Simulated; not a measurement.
# O6Ba2Mn2, r2SCAN: a self-consistent calculation at fixed positions

Program: an electronic-structure code (development build), plane waves with its own PAW datasets. The cell is a slab in vacuum. It was generated, and needn't be a real material.

## Input

Lengths are in Å, energies in eV and positions fractional. Keys for the starting density, mixing and convergence are left out.

```yaml
crystal:
  lattice:
    - [5.646433, 0.0, 0.0]
    - [0.014096, -4.757978, 0.0]
    - [0.0, 0.0, 21.31519341]
  atoms:
    - { symbol: O, position: [0.030343, 0.274904, 0.43683062], spin: 0.0 }
    - { symbol: O, position: [0.83838, 0.741486, 0.40405302], spin: 0.0 }
    - { symbol: O, position: [0.315206, 0.257726, 0.55850706], spin: 0.0 }
    - { symbol: O, position: [0.501182, 0.794247, 0.52754268], spin: 0.0 }
    - { symbol: O, position: [0.75569, 0.275983, 0.57474506], spin: 0.0 }
    - { symbol: O, position: [0.291947, 0.745737, 0.39877658], spin: 0.0 }
    - { symbol: Ba, position: [0.029272, 0.721314, 0.53336913], spin: 0.0 }
    - { symbol: Ba, position: [0.551847, 0.257277, 0.44649838], spin: 0.0 }
    - { symbol: Mn, position: [0.549188, 0.955516, 0.60122342], spin: 4.5 }
    - { symbol: Mn, position: [0.512941, 0.504064, 0.60063189], spin: -4.5 }
kpoints:
  mp_grid: { grid: [3, 4, 1], shift: [0.0, 0.0, 0.0] }
magnetization:
  spin_polarized: true
scf:
  occupations: { method: gaussian, width: 0.1621 }
hamiltonian:
  pseudopotentials: { kind: paw }
  xc: r2scan
efield:
  axis: 3
  dipole_correction: true
basis:
  ecutwfc: 500
```

## Result

- Free energy: -23142.5488 eV per cell, -2314.2549 eV per atom (its zero depends on the PAW datasets)
- Energy extrapolated to zero smearing: -23142.5401 eV per cell
- Valence electrons: 86
- k-points at the start of the run: 7
- Spin: collinear
- Total spin moment of the cell: about 4.0 μB

Electrons near each atom are the smooth valence density's integral over a sphere (radii in Å: O 0.95, Ba 1.40, Mn 1.40). The spheres may overlap, only waves up to 11 Å⁻¹ are summed, and the values aren't ionic charges. The spin moments are the program's own, from other spheres that don't overlap.

| Atom | Electrons | Spin moment, μB |
|---|---|---|
| O 1 | 5.32 | 1.11 |
| O 2 | 5.21 | 1.40 |
| O 3 | 5.66 | 0.02 |
| O 4 | 5.72 | 0.01 |
| O 5 | 5.69 | 0.04 |
| O 6 | 5.22 | 1.40 |
| Ba 7 | 7.34 | 0.00 |
| Ba 8 | 7.32 | 0.00 |
| Mn 9 | 15.09 | 2.96 |
| Mn 10 | 15.25 | -2.99 |

Long-wave Fourier components of the smooth valence density, as its integral over the cell times exp(-iG·r), in electrons:

| h k l | d, Å | Re | Im |
|---|---|---|---|
| 0 0 1 | 21.315 | -74.7 | 13.0 |
| 0 0 2 | 10.658 | 45.2 | -21.0 |
| 0 0 3 | 7.105 | -9.11 | 21.6 |
| 1 0 0 | 5.646 | -25.9 | 4.83 |
| 1 0 1 | 5.458 | 17.4 | -19.9 |
| 1 0 -1 | 5.458 | 24.7 | 12.5 |
| 0 0 4 | 5.329 | -21.0 | -15.6 |
| 1 0 2 | 4.989 | -3.28 | 26.7 |
| 1 0 -2 | 4.989 | -14.3 | -25.0 |
| 0 1 0 | 4.758 | -2.91 | 3.48 |
| 0 1 1 | 4.644 | 4.62 | -2.30 |
| 0 1 -1 | 4.644 | 0.35 | -2.04 |
| 1 0 3 | 4.420 | -10.1 | -22.8 |
| 1 0 -3 | 4.420 | -0.86 | 27.9 |

This state isn't known to be the ground state.
